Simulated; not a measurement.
# PbF6Ta, RPBE: a self-consistent calculation at fixed positions

Program: an electronic-structure code (development build), plane waves with its own PAW datasets. The cell is a known structure type with other elements put in, at an estimated volume. It was generated, and needn't be a real material.

## Input

Lengths are in Å, energies in eV and positions fractional. Keys for the starting density, mixing and convergence are left out.

```yaml
crystal:
  lattice:
    - [2.655963, 4.60026, 0.0]
    - [-2.655963, 4.60026, 0.0]
    - [0.0, -3.066837, 4.808945]
  atoms:
    - { symbol: Pb, position: [0.5, 0.5, 0.5] }
    - { symbol: F, position: [0.239, 0.619, 0.76] }
    - { symbol: F, position: [0.902, 0.239, 0.76] }
    - { symbol: F, position: [0.619, 0.902, 0.76] }
    - { symbol: F, position: [0.761, 0.381, 0.24] }
    - { symbol: F, position: [0.098, 0.761, 0.24] }
    - { symbol: F, position: [0.381, 0.098, 0.24] }
    - { symbol: Ta, position: [0.0, 0.0, 0.0] }
kpoints:
  mp_grid: { grid: [4, 4, 4], shift: [0.0, 0.0, 0.0] }
magnetization:
  spin_polarized: false
scf:
  occupations: { method: fermi_dirac, width: 0.1038 }
  lower_state_search: "off"
hamiltonian:
  pseudopotentials: { kind: paw }
  xc: rpbe
basis:
  ecutwfc: 420
```

## Result

- Free energy: -26731.5393 eV per cell, -3341.4424 eV per atom (its zero depends on the PAW datasets)
- Energy extrapolated to zero smearing: -26731.4049 eV per cell
- Valence electrons: 69
- k-points at the start of the run: 14
- Spin: not polarised

Electrons near each atom are the smooth valence density's integral over a sphere (radii in Å: Pb 1.40, F 0.96, Ta 1.40). The spheres may overlap, only waves up to 11 Å⁻¹ are summed, and the values aren't ionic charges.

| Atom | Electrons |
|---|---|
| Pb 1 | 12.27 |
| F 2 | 6.78 |
| F 3 | 6.78 |
| F 4 | 6.78 |
| F 5 | 6.78 |
| F 6 | 6.78 |
| F 7 | 6.78 |
| Ta 8 | 11.53 |

Long-wave Fourier components of the smooth valence density, as its integral over the cell times exp(-iG·r), in electrons:

| h k l | d, Å | Re | Im |
|---|---|---|---|
| 0 0 1 | 4.809 | 1.28 | 0.00 |
| 0 1 0 | 4.383 | 0.77 | 0.00 |
| 1 0 0 | 4.383 | 0.77 | 0.00 |
| 1 1 -1 | 4.383 | 0.77 | 0.00 |
| 1 1 0 | 3.879 | 20.6 | 0.00 |
| 0 1 -1 | 3.879 | 20.6 | 0.00 |
| 1 0 -1 | 3.879 | 20.6 | 0.00 |
| 0 1 1 | 2.838 | 10.5 | 0.00 |
| 1 0 1 | 2.838 | 10.5 | 0.00 |
| 1 1 -2 | 2.838 | 10.5 | 0.00 |
| 1 2 -1 | 2.656 | -2.61 | 0.00 |
| 1 -1 0 | 2.656 | -2.61 | 0.00 |
| 2 1 -1 | 2.656 | -2.61 | 0.00 |
| 0 1 -2 | 2.444 | -2.11 | 0.00 |

This state isn't known to be the ground state.
